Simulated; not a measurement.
# InSe, PBE0: a self-consistent calculation at fixed positions

Program: an electronic-structure code (development build), plane waves with its own PAW datasets. The cell is a known structure type with other elements put in, then strained and with its atoms displaced. It was generated, and needn't be a real material.

## Input

Lengths are in Å, energies in eV and positions fractional. Keys for the starting density, mixing and convergence are left out.

```yaml
crystal:
  lattice:
    - [0.05017, 3.064678, 3.075852]
    - [3.172288, -0.013899, 3.139921]
    - [3.102804, 3.059264, 0.055584]
  atoms:
    - { symbol: In, position: [0.011756, 0.961828, 0.010785] }
    - { symbol: Se, position: [0.256616, 0.235439, 0.229152] }
kpoints:
  mp_grid: { grid: [3, 3, 3], shift: [0, 0, 0] }
magnetization:
  spin_polarized: false
scf:
  occupations: { method: fermi_dirac }
hamiltonian:
  pseudopotentials: { kind: paw }
  xc: pbe0
basis:
  ecutwfc: 420
```

## Result

The hybrid ran on the mesh above. Its free energy and density were then corrected to a 5×5×5 mesh, by adding the change that a PBE run showed between the two meshes.

- Free energy: -11071.8168 eV per cell, -5535.9084 eV per atom (its zero depends on the PAW datasets)
- Valence electrons: 29
- k-points at the start of the run: 14
- Spin: not polarised

Electrons near each atom are the smooth valence density's integral over a sphere (radii in Å: In 1.40, Se 1.40). The spheres may overlap, only waves up to 11 Å⁻¹ are summed, and the values aren't ionic charges.

| Atom | Electrons |
|---|---|
| In 1 | 11.47 |
| Se 2 | 15.08 |

Long-wave Fourier components of the smooth valence density, as its integral over the cell times exp(-iG·r), in electrons:

| h k l | d, Å | Re | Im |
|---|---|---|---|
| 0 1 0 | 3.621 | 9.53 | -10.0 |
| 1 1 1 | 3.599 | 6.42 | 12.7 |
| 1 0 0 | 3.522 | 8.00 | -12.6 |
| 0 0 1 | 3.514 | 10.1 | -12.5 |
| 0 1 1 | 3.111 | -3.18 | -1.12 |
| 1 1 0 | 3.078 | -3.42 | 0.73 |
| 1 0 1 | 3.069 | -3.40 | -2.10 |
| 1 2 1 | 2.232 | 13.6 | 4.18 |
| 1 -1 0 | 2.191 | 13.5 | -2.79 |
| 1 1 2 | 2.178 | 13.4 | 2.75 |
| 0 1 -1 | 2.176 | 13.5 | 1.29 |
| 2 1 1 | 2.171 | 13.6 | 1.30 |
| 1 0 -1 | 2.147 | 13.5 | -1.45 |
| 0 2 1 | 1.896 | 1.76 | 8.74 |

This state isn't known to be the ground state.
